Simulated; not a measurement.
# Pb2Mn2Rh3, r2SCANh: a self-consistent calculation at fixed positions

Program: an electronic-structure code (development build), plane waves with its own PAW datasets. The cell is a crystal's, with a point defect. It was generated, and needn't be a real material.

## Input

Lengths are in Å, energies in eV and positions fractional. Keys for the starting density, mixing and convergence are left out.

```yaml
crystal:
  lattice:
    - [-3.169813, -0.004873, 3.23858]
    - [3.169507, -0.010334, 3.238274]
    - [-0.005461, 6.453113, -0.015206]
  atoms:
    - { symbol: Pb, position: [0.014742, 0.973217, 0.488703] }
    - { symbol: Pb, position: [0.499618, 0.523002, 0.00937] }
    - { symbol: Mn, position: [0.976913, 0.975392, 0.982147] }
    - { symbol: Mn, position: [0.502675, 0.534542, 0.473109] }
    - { symbol: Rh, position: [0.497397, 0.03609, 0.774903] }
    - { symbol: Rh, position: [0.008988, 0.504132, 0.778531] }
    - { symbol: Rh, position: [0.497589, 0.999391, 0.232147] }
kpoints:
  mp_grid: { grid: [3, 3, 2], shift: [0, 0, 0] }
magnetization:
  spin_polarized: false
scf:
  occupations: { method: fermi_dirac }
hamiltonian:
  pseudopotentials: { kind: paw }
  xc: r2scanh
basis:
  ecutwfc: 500
```

## Result

The hybrid ran on the mesh above. Its free energy and density were then corrected to a 4×4×3 mesh, by adding the change that an r2SCAN run showed between the two meshes.

- Free energy: -50883.5845 eV per cell, -7269.0835 eV per atom (its zero depends on the PAW datasets)
- Valence electrons: 109
- k-points at the start of the run: 10
- Spin: not polarised

Electrons near each atom are the smooth valence density's integral over a sphere (radii in Å: Pb 1.40, Mn 1.40, Rh 1.40). The spheres may overlap, only waves up to 11 Å⁻¹ are summed, and the values aren't ionic charges.

| Atom | Electrons |
|---|---|
| Pb 1 | 12.06 |
| Pb 2 | 12.26 |
| Mn 3 | 14.30 |
| Mn 4 | 14.04 |
| Rh 5 | 16.22 |
| Rh 6 | 16.26 |
| Rh 7 | 16.34 |

Long-wave Fourier components of the smooth valence density, as its integral over the cell times exp(-iG·r), in electrons:

| h k l | d, Å | Re | Im |
|---|---|---|---|
| 0 0 1 | 6.453 | 6.96 | 12.6 |
| 1 0 0 | 4.531 | -13.9 | -0.17 |
| 0 1 0 | 4.530 | 13.5 | 5.17 |
| 0 1 -1 | 3.716 | 2.86 | 8.35 |
| 1 0 -1 | 3.712 | 3.20 | -13.4 |
| 1 0 1 | 3.704 | 4.17 | 17.6 |
| 0 1 1 | 3.700 | 8.68 | -10.9 |
| 1 1 0 | 3.238 | 2.96 | 3.28 |
| 0 0 2 | 3.227 | 4.14 | 11.2 |
| 1 -1 0 | 3.170 | 3.30 | -1.30 |
| 1 1 -1 | 2.900 | -0.77 | 15.6 |
| 1 1 1 | 2.889 | -8.75 | -7.16 |
| 1 -1 1 | 2.847 | -1.74 | -10.7 |
| 1 -1 -1 | 2.843 | -6.42 | 11.5 |

This state isn't known to be the ground state.
